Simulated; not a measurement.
# SnDyRu, PBE: a self-consistent calculation at fixed positions

Program: an electronic-structure code (development build), plane waves with its own PAW datasets. The cell is a known structure type with other elements put in, then strained and with its atoms displaced. It was generated, and needn't be a real material.

## Input

Lengths are in Å, energies in eV and positions fractional. Keys for the starting density, mixing and convergence are left out.

```yaml
crystal:
  lattice:
    - [0.00162, 3.206975, 3.20553]
    - [3.230368, -0.013515, 3.220665]
    - [3.21533, 3.207072, 0.001523]
  atoms:
    - { symbol: Sn, position: [0.475115, 0.444125, 0.516876] }
    - { symbol: Dy, position: [0.956895, 0.02677, 0.964861] }
    - { symbol: Ru, position: [0.26878, 0.255643, 0.231] }
kpoints:
  mp_grid: { grid: [5, 5, 5], shift: [0.0, 0.0, 0.0] }
magnetization:
  spin_polarized: false
scf:
  occupations: { method: fermi_dirac }
  lower_state_search: "off"
hamiltonian:
  pseudopotentials: { kind: paw }
  xc: pbe
basis:
  ecutwfc: 420
```

## Result

- Free energy: -22505.0272 eV per cell, -7501.6757 eV per atom (its zero depends on the PAW datasets)
- Energy extrapolated to zero smearing: -22504.6621 eV per cell
- Valence electrons: 50
- k-points at the start of the run: 63
- Spin: not polarised

Electrons near each atom are the smooth valence density's integral over a sphere (radii in Å: Sn 1.40, Dy 1.40, Ru 1.40). The spheres may overlap, only waves up to 11 Å⁻¹ are summed, and the values aren't ionic charges.

| Atom | Electrons |
|---|---|
| Sn 1 | 12.47 |
| Dy 2 | 18.15 |
| Ru 3 | 15.38 |

Long-wave Fourier components of the smooth valence density, as its integral over the cell times exp(-iG·r), in electrons:

| h k l | d, Å | Re | Im |
|---|---|---|---|
| 0 1 0 | 3.730 | 4.85 | -17.2 |
| 1 1 1 | 3.709 | 5.34 | 12.3 |
| 0 0 1 | 3.707 | 5.96 | -7.18 |
| 1 0 0 | 3.707 | 3.08 | -9.00 |
| 0 1 1 | 3.222 | 11.4 | 1.94 |
| 1 0 1 | 3.214 | 9.99 | 6.69 |
| 1 1 0 | 3.212 | 10.5 | 7.15 |
| 1 2 1 | 2.281 | 21.5 | 5.26 |
| 1 -1 0 | 2.280 | 22.1 | 2.48 |
| 0 1 -1 | 2.277 | 21.7 | -2.18 |
| 1 1 2 | 2.271 | 21.4 | 7.53 |
| 1 0 -1 | 2.269 | 22.6 | 0.42 |
| 2 1 1 | 2.267 | 20.3 | 7.72 |
| 0 2 1 | 1.948 | 3.90 | 1.63 |

This state isn't known to be the ground state.
